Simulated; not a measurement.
# As2Pt6S6, PBE: a self-consistent calculation at fixed positions

Program: an electronic-structure code (development build), plane waves with its own PAW datasets. The cell is a known structure type with other elements put in, then strained and with its atoms displaced. It was generated, and needn't be a real material.

## Input

Lengths are in Å, energies in eV and positions fractional. Keys for the starting density, mixing and convergence are left out.

```yaml
crystal:
  lattice:
    - [5.34388, 3.183277, 2.886555]
    - [-5.241552, 3.014487, 2.877461]
    - [-0.095012, -6.204122, 2.888853]
  atoms:
    - { symbol: As, position: [0.983922, 0.999775, 0.980345] }
    - { symbol: As, position: [0.490823, 0.479758, 0.432491] }
    - { symbol: Pt, position: [0.487302, 0.312254, 0.999232] }
    - { symbol: Pt, position: [0.931036, 0.478705, 0.297024] }
    - { symbol: Pt, position: [0.323547, 0.995051, 0.479549] }
    - { symbol: Pt, position: [0.446177, 0.7778, 0.032041] }
    - { symbol: Pt, position: [0.864737, 0.993234, 0.412138] }
    - { symbol: Pt, position: [0.987307, 0.507257, 0.771656] }
    - { symbol: S, position: [0.657971, 0.292775, 0.316001] }
    - { symbol: S, position: [0.319843, 0.624112, 0.310934] }
    - { symbol: S, position: [0.281175, 0.286678, 0.624889] }
    - { symbol: S, position: [0.806757, 0.7936, 0.082215] }
    - { symbol: S, position: [0.769305, 0.058173, 0.769793] }
    - { symbol: S, position: [0.062516, 0.791361, 0.771404] }
kpoints:
  mp_grid: { grid: [3, 3, 3], shift: [0.5, 0.5, 0.5] }
magnetization:
  spin_polarized: false
scf:
  occupations: { method: fermi_dirac }
  lower_state_search: "off"
hamiltonian:
  pseudopotentials: { kind: paw }
  xc: pbe
basis:
  ecutwfc: 420
```

## Result

- Free energy: -90249.8319 eV per cell, -6446.4166 eV per atom (its zero depends on the PAW datasets)
- Energy extrapolated to zero smearing: -90249.6440 eV per cell
- Valence electrons: 174
- k-points at the start of the run: 14
- Spin: not polarised

Electrons near each atom are the smooth valence density's integral over a sphere (radii in Å: As 1.40, Pt 1.40, S 1.32). The spheres may overlap, only waves up to 11 Å⁻¹ are summed, and the values aren't ionic charges.

| Atom | Electrons |
|---|---|
| As 1 | 15.21 |
| As 2 | 14.93 |
| Pt 3 | 16.87 |
| Pt 4 | 17.04 |
| Pt 5 | 17.01 |
| Pt 6 | 16.72 |
| Pt 7 | 16.83 |
| Pt 8 | 17.33 |
| S 9 | 6.12 |
| S 10 | 5.97 |
| S 11 | 5.53 |
| S 12 | 5.81 |
| S 13 | 5.57 |
| S 14 | 6.55 |

Long-wave Fourier components of the smooth valence density, as its integral over the cell times exp(-iG·r), in electrons:

| h k l | d, Å | Re | Im |
|---|---|---|---|
| 1 0 0 | 6.345 | 3.89 | 2.17 |
| 0 0 1 | 6.340 | -0.91 | -15.0 |
| 0 1 0 | 6.255 | -1.70 | 0.71 |
| 1 0 -1 | 5.425 | -14.1 | -9.30 |
| 1 -1 0 | 5.291 | 1.76 | -8.14 |
| 0 1 -1 | 5.277 | -1.79 | 5.69 |
| 1 -1 -1 | 4.103 | -1.20 | 9.54 |
| 1 1 -1 | 4.093 | 13.6 | 18.4 |
| 1 -1 1 | 4.022 | 6.67 | 0.92 |
| 0 1 1 | 3.923 | 1.21 | 10.8 |
| 1 1 0 | 3.920 | 11.9 | 5.61 |
| 1 0 1 | 3.909 | 4.95 | 16.0 |
| 2 0 -1 | 3.283 | 13.0 | -12.8 |
| 1 0 -2 | 3.281 | -30.1 | -27.2 |

This state isn't known to be the ground state.
